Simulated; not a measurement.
# C2Al2Ca3, r2SCAN: a self-consistent calculation at fixed positions

Program: an electronic-structure code (development build), plane waves with its own PAW datasets. The cell is a known structure type with other elements put in, at an estimated volume. It was generated, and needn't be a real material.

## Input

Lengths are in Å, energies in eV and positions fractional. Keys for the starting density, mixing and convergence are left out.

```yaml
crystal:
  lattice:
    - [0.0, 0.0, 4.438139]
    - [3.743674, 0.0, 0.0]
    - [1.871837, 8.734165, -2.219069]
  atoms:
    - { symbol: C, position: [0.361, 0.639, 0.722] }
    - { symbol: C, position: [0.639, 0.361, 0.278] }
    - { symbol: Al, position: [0.434, 0.066, 0.868] }
    - { symbol: Al, position: [0.566, 0.934, 0.132] }
    - { symbol: Ca, position: [0.0, 0.5, 0.0] }
    - { symbol: Ca, position: [0.185, 0.815, 0.37] }
    - { symbol: Ca, position: [0.815, 0.185, 0.63] }
kpoints:
  mp_grid: { grid: [4, 5, 2], shift: [0.5, 0.5, 0.0] }
magnetization:
  spin_polarized: false
scf:
  occupations: { method: fermi_dirac }
  lower_state_search: "off"
hamiltonian:
  pseudopotentials: { kind: paw }
  xc: r2scan
basis:
  ecutwfc: 500
```

## Result

- Free energy: -7047.5566 eV per cell, -1006.7938 eV per atom (its zero depends on the PAW datasets)
- Energy extrapolated to zero smearing: -7047.5261 eV per cell
- Valence electrons: 44
- k-points at the start of the run: 20
- Spin: not polarised

Electrons near each atom are the smooth valence density's integral over a sphere (radii in Å: C 1.06, Al 1.40, Ca 1.40). The spheres may overlap, only waves up to 11 Å⁻¹ are summed, and the values aren't ionic charges.

| Atom | Electrons |
|---|---|
| C 1 | 3.38 |
| C 2 | 3.38 |
| Al 3 | 2.29 |
| Al 4 | 2.29 |
| Ca 5 | 8.49 |
| Ca 6 | 8.37 |
| Ca 7 | 8.37 |

Long-wave Fourier components of the smooth valence density, as its integral over the cell times exp(-iG·r), in electrons:

| h k l | d, Å | Re | Im |
|---|---|---|---|
| 0 0 1 | 8.734 | -1.21 | 0.00 |
| 0 0 2 | 4.367 | -0.05 | 0.00 |
| 1 0 0 | 4.301 | 6.22 | 0.00 |
| 1 0 -1 | 4.301 | 6.22 | 0.00 |
| 0 1 0 | 3.661 | -3.16 | 0.00 |
| 0 1 1 | 3.661 | -3.16 | 0.00 |
| 1 0 1 | 3.530 | -1.12 | 0.00 |
| 1 0 -2 | 3.530 | -1.12 | 0.00 |
| 0 1 2 | 3.149 | -11.7 | 0.00 |
| 0 1 -1 | 3.149 | -11.7 | 0.00 |
| 0 0 3 | 2.911 | 15.9 | 0.00 |
| 1 1 0 | 2.862 | 9.12 | 0.00 |
| 1 -1 -1 | 2.862 | 9.12 | 0.00 |
| 1 0 2 | 2.745 | 16.0 | 0.00 |

This state isn't known to be the ground state.
